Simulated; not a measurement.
# Zn4Ir2O8, r2SCAN: a self-consistent calculation at fixed positions

Program: an electronic-structure code (development build), plane waves with its own PAW datasets. The cell is a known structure type with other elements put in, then strained and with its atoms displaced. It was generated, and needn't be a real material.

## Input

Lengths are in Å, energies in eV and positions fractional. Keys for the starting density, mixing and convergence are left out.

```yaml
crystal:
  lattice:
    - [0.058563, 4.29698, 4.432298]
    - [4.318678, -0.012909, 4.50377]
    - [4.246857, 4.296631, 0.058912]
  atoms:
    - { symbol: Zn, position: [0.489664, 0.50285, 0.498611] }
    - { symbol: Zn, position: [0.998533, 0.513097, 0.494408] }
    - { symbol: Zn, position: [0.487392, 0.517126, 0.013997] }
    - { symbol: Zn, position: [0.483364, 0.012672, 0.51457] }
    - { symbol: Ir, position: [0.875715, 0.863265, 0.869296] }
    - { symbol: Ir, position: [0.126983, 0.127423, 0.123017] }
    - { symbol: O, position: [0.257807, 0.242343, 0.24171] }
    - { symbol: O, position: [0.243086, 0.76348, 0.74799] }
    - { symbol: O, position: [0.25299, 0.251725, 0.752614] }
    - { symbol: O, position: [0.754014, 0.2661, 0.747392] }
    - { symbol: O, position: [0.754852, 0.235035, 0.260387] }
    - { symbol: O, position: [0.760039, 0.749558, 0.745513] }
    - { symbol: O, position: [0.240007, 0.761176, 0.242166] }
    - { symbol: O, position: [0.757732, 0.743852, 0.245839] }
kpoints:
  mp_grid: { grid: [4, 4, 4], shift: [0.0, 0.0, 0.5] }
magnetization:
  spin_polarized: false
scf:
  occupations: { method: fermi_dirac }
  lower_state_search: "off"
hamiltonian:
  pseudopotentials: { kind: paw }
  xc: r2scan
basis:
  ecutwfc: 500
```

## Result

- Free energy: -41738.4095 eV per cell, -2981.3150 eV per atom (its zero depends on the PAW datasets)
- Energy extrapolated to zero smearing: -41738.3148 eV per cell
- Valence electrons: 130
- k-points at the start of the run: 32
- Spin: not polarised

Electrons near each atom are the smooth valence density's integral over a sphere (radii in Å: Zn 1.40, Ir 1.40, O 0.95). The spheres may overlap, only waves up to 11 Å⁻¹ are summed, and the values aren't ionic charges.

| Atom | Electrons |
|---|---|
| Zn 1 | 11.24 |
| Zn 2 | 11.36 |
| Zn 3 | 11.32 |
| Zn 4 | 11.35 |
| Ir 5 | 16.79 |
| Ir 6 | 16.91 |
| O 7 | 5.75 |
| O 8 | 5.78 |
| O 9 | 5.79 |
| O 10 | 5.63 |
| O 11 | 5.75 |
| O 12 | 5.83 |
| O 13 | 5.79 |
| O 14 | 5.72 |

Long-wave Fourier components of the smooth valence density, as its integral over the cell times exp(-iG·r), in electrons:

| h k l | d, Å | Re | Im |
|---|---|---|---|
| 0 1 0 | 5.059 | -1.34 | 1.78 |
| 1 1 1 | 5.039 | 0.27 | -3.66 |
| 1 0 0 | 4.950 | -0.16 | -2.54 |
| 0 0 1 | 4.949 | -1.42 | 0.07 |
| 1 1 0 | 4.437 | -1.24 | 0.60 |
| 1 0 1 | 4.303 | -0.42 | -0.38 |
| 0 1 1 | 4.252 | -1.04 | 2.11 |
| 1 2 1 | 3.117 | -19.8 | -0.17 |
| 0 1 -1 | 3.093 | 19.7 | 0.10 |
| 2 1 1 | 3.085 | -19.9 | 0.12 |
| 1 -1 0 | 3.029 | 19.4 | -2.92 |
| 1 0 -1 | 3.025 | 19.5 | -0.66 |
| 1 1 2 | 3.020 | -19.6 | -0.43 |
| 1 2 0 | 2.683 | -29.0 | -0.54 |

This state isn't known to be the ground state.
